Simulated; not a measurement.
# Ho2Co4, r2SCAN: a self-consistent calculation at fixed positions

Program: an electronic-structure code (development build), plane waves with its own PAW datasets. The cell is a known structure type with other elements put in, at an estimated volume. It was generated, and needn't be a real material.

## Input

Lengths are in Å, energies in eV and positions fractional. Keys for the starting density, mixing and convergence are left out.

```yaml
crystal:
  lattice:
    - [0.0, 3.684132, 3.684132]
    - [3.684132, 0.0, 3.684132]
    - [3.684132, 3.684132, 0.0]
  atoms:
    - { symbol: Ho, position: [0.0, 0.0, 0.0] }
    - { symbol: Ho, position: [0.25, 0.25, 0.25] }
    - { symbol: Co, position: [0.625, 0.625, 0.625] }
    - { symbol: Co, position: [0.125, 0.625, 0.625] }
    - { symbol: Co, position: [0.625, 0.625, 0.125] }
    - { symbol: Co, position: [0.625, 0.125, 0.625] }
kpoints:
  mp_grid: { grid: [4, 4, 4], shift: [0.0, 0.0, 0.0] }
magnetization:
  spin_polarized: false
scf:
  occupations: { method: fermi_dirac, width: 0.02 }
  lower_state_search: "off"
hamiltonian:
  pseudopotentials: { kind: paw }
  xc: r2scan
basis:
  ecutwfc: 500
```

## Result

- Free energy: -43179.7824 eV per cell, -7196.6304 eV per atom (its zero depends on the PAW datasets)
- Energy extrapolated to zero smearing: -43179.7420 eV per cell
- Valence electrons: 110
- k-points at the start of the run: 8
- Spin: not polarised

Electrons near each atom are the smooth valence density's integral over a sphere (radii in Å: Ho 1.40, Co 1.39). The spheres may overlap, only waves up to 11 Å⁻¹ are summed, and the values aren't ionic charges.

| Atom | Electrons |
|---|---|
| Ho 1 | 19.01 |
| Ho 2 | 19.01 |
| Co 3 | 16.58 |
| Co 4 | 16.58 |
| Co 5 | 16.58 |
| Co 6 | 16.58 |

Long-wave Fourier components of the smooth valence density, as its integral over the cell times exp(-iG·r), in electrons:

| h k l | d, Å | Re | Im |
|---|---|---|---|
| 0 1 0 | 4.254 | -4.14 | 4.14 |
| 1 0 0 | 4.254 | -4.14 | 4.14 |
| 1 1 1 | 4.254 | -4.14 | -4.14 |
| 0 0 1 | 4.254 | -4.14 | 4.14 |
| 1 -1 0 | 2.605 | 24.3 | 0.00 |
| 1 2 1 | 2.605 | 24.3 | 0.00 |
| 2 1 1 | 2.605 | 24.3 | 0.00 |
| 0 1 -1 | 2.605 | 24.3 | 0.00 |
| 1 0 -1 | 2.605 | 24.3 | 0.00 |
| 1 1 2 | 2.605 | 24.3 | 0.00 |
| 1 2 0 | 2.222 | 25.3 | 25.3 |
| 1 -1 1 | 2.222 | 25.3 | -25.3 |
| 1 -1 -1 | 2.222 | 25.3 | 25.3 |
| 2 1 0 | 2.222 | 25.3 | 25.3 |

A later search on this cell and these settings reached a state 60 meV per atom lower, so the state above isn't the ground state.
